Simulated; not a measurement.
# TlAgCs2Br6, r2SCAN: a self-consistent calculation at fixed positions

Program: an electronic-structure code (development build), plane waves with its own PAW datasets. The cell is a known structure type with other elements put in, at an estimated volume. It was generated, and needn't be a real material.

## Input

Lengths are in Å, energies in eV and positions fractional. Keys for the starting density, mixing and convergence are left out.

```yaml
crystal:
  lattice:
    - [0.0, 5.641356, 5.641356]
    - [5.641356, 0.0, 5.641356]
    - [5.641356, 5.641356, 0.0]
  atoms:
    - { symbol: Tl, position: [0.0, 0.0, 0.0] }
    - { symbol: Ag, position: [0.5, 0.5, 0.5] }
    - { symbol: Cs, position: [0.25, 0.25, 0.25] }
    - { symbol: Cs, position: [0.75, 0.75, 0.75] }
    - { symbol: Br, position: [0.25055, 0.74945, 0.25055] }
    - { symbol: Br, position: [0.25055, 0.74945, 0.74945] }
    - { symbol: Br, position: [0.74945, 0.25055, 0.74945] }
    - { symbol: Br, position: [0.74945, 0.25055, 0.25055] }
    - { symbol: Br, position: [0.25055, 0.25055, 0.74945] }
    - { symbol: Br, position: [0.74945, 0.74945, 0.25055] }
kpoints:
  mp_grid: { grid: [3, 3, 3], shift: [0.0, 0.0, 0.0] }
magnetization:
  spin_polarized: false
scf:
  occupations: { method: fermi_dirac }
  lower_state_search: "off"
hamiltonian:
  pseudopotentials: { kind: paw }
  xc: r2scan
basis:
  ecutwfc: 500
```

## Result

- Free energy: -47203.7160 eV per cell, -4720.3716 eV per atom (its zero depends on the PAW datasets)
- Energy extrapolated to zero smearing: -47203.6994 eV per cell
- Valence electrons: 92
- k-points at the start of the run: 4
- Spin: not polarised

Electrons near each atom are the smooth valence density's integral over a sphere (radii in Å: Tl 1.40, Ag 1.40, Cs 1.40, Br 1.40). The spheres may overlap, only waves up to 11 Å⁻¹ are summed, and the values aren't ionic charges.

| Atom | Electrons |
|---|---|
| Tl 1 | 11.10 |
| Ag 2 | 17.85 |
| Cs 3 | 6.66 |
| Cs 4 | 6.66 |
| Br 5 | 6.07 |
| Br 6 | 6.07 |
| Br 7 | 6.07 |
| Br 8 | 6.07 |
| Br 9 | 6.07 |
| Br 10 | 6.07 |

Long-wave Fourier components of the smooth valence density, as its integral over the cell times exp(-iG·r), in electrons:

| h k l | d, Å | Re | Im |
|---|---|---|---|
| 0 0 1 | 6.514 | -6.30 | 0.00 |
| 0 1 0 | 6.514 | -6.30 | 0.00 |
| 1 0 0 | 6.514 | -6.30 | 0.00 |
| 1 1 1 | 6.514 | -6.30 | 0.00 |
| 0 1 1 | 5.641 | 25.5 | 0.00 |
| 1 0 1 | 5.641 | 25.5 | 0.00 |
| 1 1 0 | 5.641 | 25.5 | 0.00 |
| 0 1 -1 | 3.989 | 24.1 | 0.00 |
| 1 0 -1 | 3.989 | 24.1 | 0.00 |
| 1 1 2 | 3.989 | 24.1 | 0.00 |
| 1 2 1 | 3.989 | 24.1 | 0.00 |
| 1 -1 0 | 3.989 | 24.1 | 0.00 |
| 2 1 1 | 3.989 | 24.1 | 0.00 |
| 0 1 2 | 3.402 | -5.93 | 0.00 |

This state isn't known to be the ground state.
